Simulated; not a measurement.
# HgSc, r2SCAN: a self-consistent calculation at fixed positions

Program: an electronic-structure code (development build), plane waves with its own PAW datasets. The cell is a known structure type with other elements put in, then strained and with its atoms displaced. It was generated, and needn't be a real material.

## Input

Lengths are in Å, energies in eV and positions fractional. Keys for the starting density, mixing and convergence are left out.

```yaml
crystal:
  lattice:
    - [3.543164, 0.028404, 0.1281]
    - [0.028404, 3.698475, -0.055399]
    - [0.1281, -0.055399, 3.581194]
  atoms:
    - { symbol: Hg, position: [0.009951, 0.018556, 0.931718] }
    - { symbol: Sc, position: [0.487278, 0.553848, 0.496537] }
kpoints:
  mp_grid: { grid: [5, 5, 5], shift: [0.0, 0.0, 0.0] }
magnetization:
  spin_polarized: false
scf:
  occupations: { method: fermi_dirac }
  lower_state_search: "off"
hamiltonian:
  pseudopotentials: { kind: paw }
  xc: r2scan
basis:
  ecutwfc: 500
```

## Result

- Free energy: -15969.2182 eV per cell, -7984.6091 eV per atom (its zero depends on the PAW datasets)
- Energy extrapolated to zero smearing: -15969.1800 eV per cell
- Valence electrons: 31
- k-points at the start of the run: 63
- Spin: not polarised

Electrons near each atom are the smooth valence density's integral over a sphere (radii in Å: Hg 1.40, Sc 1.40). The spheres may overlap, only waves up to 11 Å⁻¹ are summed, and the values aren't ionic charges.

| Atom | Electrons |
|---|---|
| Hg 1 | 18.70 |
| Sc 2 | 9.34 |

Long-wave Fourier components of the smooth valence density, as its integral over the cell times exp(-iG·r), in electrons:

| h k l | d, Å | Re | Im |
|---|---|---|---|
| 0 1 0 | 3.697 | 7.55 | 0.76 |
| 0 0 1 | 3.573 | 5.82 | 5.81 |
| 1 0 0 | 3.536 | 7.06 | -1.47 |
| 0 1 -1 | 2.610 | 14.5 | -7.61 |
| 1 0 1 | 2.609 | 15.7 | 4.48 |
| 1 1 0 | 2.578 | 15.9 | -3.31 |
| 1 -1 0 | 2.533 | 15.4 | 2.72 |
| 0 1 1 | 2.530 | 15.1 | 1.61 |
| 1 0 -1 | 2.427 | 14.0 | -4.46 |
| 1 -1 1 | 2.142 | 3.48 | 2.04 |
| 1 1 1 | 2.122 | 3.81 | 3.14 |
| 1 1 -1 | 2.061 | 2.47 | -3.42 |
| 1 -1 -1 | 1.999 | 3.32 | -4.40 |
| 0 2 0 | 1.848 | 9.42 | -3.85 |

This state isn't known to be the ground state.
